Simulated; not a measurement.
# EuCl2, PBE +U with spin-orbit coupling: a self-consistent calculation at fixed positions

Program: an electronic-structure code (development build), plane waves with its own PAW datasets. The cell is a known structure type with other elements put in, at an estimated volume, with no exact symmetry. It was generated, and needn't be a real material.

## Input

Lengths are in Å, energies in eV and positions fractional. Keys for the starting density, mixing and convergence are left out.

```yaml
crystal:
  lattice:
    - [0.0, 3.43448853, 3.43448853]
    - [3.43448853, 0.0, 3.43448853]
    - [3.43448853, 3.43448853, 0.0]
  atoms:
    - { symbol: Eu, position: [0.995569184, 0.999471956, 0.009988463] }
    - { symbol: Cl, position: [0.248648566, 0.25636052, 0.249918847] }
    - { symbol: Cl, position: [0.753886731, 0.744771464, 0.754094019] }
kpoints:
  mp_grid: { grid: [5, 5, 5], shift: [0.0, 0.0, 0.0] }
magnetization:
  noncollinear: true
  spin_orbit: true
scf:
  occupations: { method: fermi_dirac }
hamiltonian:
  pseudopotentials: { kind: paw_fr }
  xc: pbe
  hubbard:
    projectors: all-electron-ortho-atomic
    sites: [{ species: Eu, l: f, u_eff: 2.18 }]
basis:
  ecutwfc: 420
```

## Result

- Free energy: -10935.0101 eV per cell, -3645.0034 eV per atom (its zero depends on the PAW datasets)
- Energy extrapolated to zero smearing: -10934.9326 eV per cell
- Valence electrons: 31
- k-points at the start of the run: 63
- Spin: spinor wavefunctions, with every site's spin moment under 0.01 μB

Electrons near each atom are the smooth valence density's integral over a sphere (radii in Å: Eu 1.40, Cl 1.28). The spheres may overlap, only waves up to 11 Å⁻¹ are summed, and the values aren't ionic charges.

| Atom | Electrons |
|---|---|
| Eu 1 | 14.74 |
| Cl 2 | 6.27 |
| Cl 3 | 6.27 |

Eigenvalues of the Hubbard occupation matrices (spin and orbital together):

- Eu 1 4f: 0.00 0.00 0.00 0.00 0.01 0.01 0.45 0.45 1.00 1.00 1.00 1.00 1.00 1.00

Long-wave Fourier components of the smooth valence density, as the integral over the cell of the density times exp(-iG·r), in electrons:

| h k l | d, Å | Re | Im |
|---|---|---|---|
| 0 0 1 | 3.966 | 12.0 | -0.75 |
| 0 1 0 | 3.966 | 11.5 | 0.04 |
| 1 0 0 | 3.966 | 12.0 | 0.33 |
| 1 1 1 | 3.966 | 11.9 | -0.38 |
| 0 1 1 | 3.434 | 2.41 | -0.51 |
| 1 0 1 | 3.434 | 2.43 | -0.21 |
| 1 1 0 | 3.434 | 2.42 | 0.44 |
| 0 1 -1 | 2.429 | 12.7 | 0.56 |
| 1 0 -1 | 2.429 | 12.7 | 0.74 |
| 1 1 2 | 2.429 | 12.7 | -0.92 |
| 1 2 1 | 2.429 | 12.7 | -0.36 |
| 1 -1 0 | 2.429 | 12.7 | 0.17 |
| 2 1 1 | 2.429 | 12.8 | -0.19 |
| 0 1 2 | 2.071 | 6.36 | -0.78 |

A later search on this cell and these settings reached a state 2267 meV per atom lower, so the state above isn't the ground state.
